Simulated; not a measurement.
# DyPd3B, r2SCAN +U: a self-consistent calculation at fixed positions

Program: an electronic-structure code (development build), plane waves with its own PAW datasets. The cell is strained, with displaced atoms. It was generated, and needn't be a real material.

## Input

Lengths are in Å, energies in eV and positions fractional. Keys for the starting density, mixing and convergence are left out.

```yaml
crystal:
  lattice:
    - [3.937127, 0.077111, -0.036515]
    - [0.077111, 4.057848, -0.010444]
    - [-0.036515, -0.010444, 4.046236]
  atoms:
    - { symbol: Dy, position: [0.016631, 0.999811, 0.004947], spin: 5.0 }
    - { symbol: Pd, position: [0.010761, 0.508595, 0.509845], spin: -1.0 }
    - { symbol: Pd, position: [0.504421, 0.999433, 0.505142], spin: 1.0 }
    - { symbol: Pd, position: [0.51104, 0.50048, 0.998663], spin: -1.0 }
    - { symbol: B, position: [0.497525, 0.495577, 0.499043], spin: 0.0 }
kpoints:
  mp_grid: { grid: [5, 5, 5], shift: [0.5, 0.5, 0.5] }
magnetization:
  spin_polarized: true
scf:
  occupations: { method: fermi_dirac }
hamiltonian:
  pseudopotentials: { kind: paw }
  xc: r2scan
  hubbard:
    projectors: all-electron-ortho-atomic
    sites: [{ species: Dy, l: f, u_eff: 4.24 }]
basis:
  ecutwfc: 500
```

## Result

- Free energy: -31732.9069 eV per cell, -6346.5814 eV per atom (its zero depends on the PAW datasets)
- Energy extrapolated to zero smearing: -31732.8581 eV per cell
- Valence electrons: 77
- k-points at the start of the run: 63
- Spin: collinear
- Total spin moment of the cell: about 5.2 μB

Electrons near each atom are the smooth valence density's integral over a sphere (radii in Å: Dy 1.40, Pd 1.40, B 1.15). The spheres may overlap, only waves up to 11 Å⁻¹ are summed, and the values aren't ionic charges. The spin moments are the program's own, from other spheres that don't overlap.

| Atom | Electrons | Spin moment, μB |
|---|---|---|
| Dy 1 | 17.99 | 5.03 |
| Pd 2 | 18.04 | 0.01 |
| Pd 3 | 17.96 | 0.00 |
| Pd 4 | 17.96 | 0.00 |
| B 5 | 3.87 | 0.01 |

Eigenvalues of the Hubbard occupation matrices (spin up; spin down):

- Dy 1 4f: 1.00 1.00 1.00 1.00 1.00 1.00 1.00; 0.00 0.01 0.01 0.01 0.02 1.00 1.00

Long-wave Fourier components of the smooth valence density, as its integral over the cell times exp(-iG·r), in electrons:

| h k l | d, Å | Re | Im |
|---|---|---|---|
| 0 1 0 | 4.056 | -1.00 | 0.81 |
| 0 0 1 | 4.046 | -0.99 | 0.96 |
| 1 0 0 | 3.934 | -1.07 | -1.17 |
| 1 1 0 | 2.880 | 2.10 | -0.35 |
| 0 1 -1 | 2.871 | 2.08 | 0.23 |
| 0 1 1 | 2.858 | 2.01 | -1.34 |
| 1 0 -1 | 2.846 | 2.08 | 0.12 |
| 1 0 1 | 2.795 | 2.03 | -0.12 |
| 1 -1 0 | 2.771 | 1.94 | -1.49 |
| 1 1 -1 | 2.365 | 37.0 | -2.01 |
| 1 1 1 | 2.328 | 36.1 | -4.15 |
| 1 -1 -1 | 2.296 | 35.8 | -0.96 |
| 1 -1 1 | 2.276 | 35.3 | -3.07 |
| 0 2 0 | 2.028 | 31.7 | -0.75 |

This state isn't known to be the ground state. An open f shell has many self-consistent states, and a run often ends in a higher one.
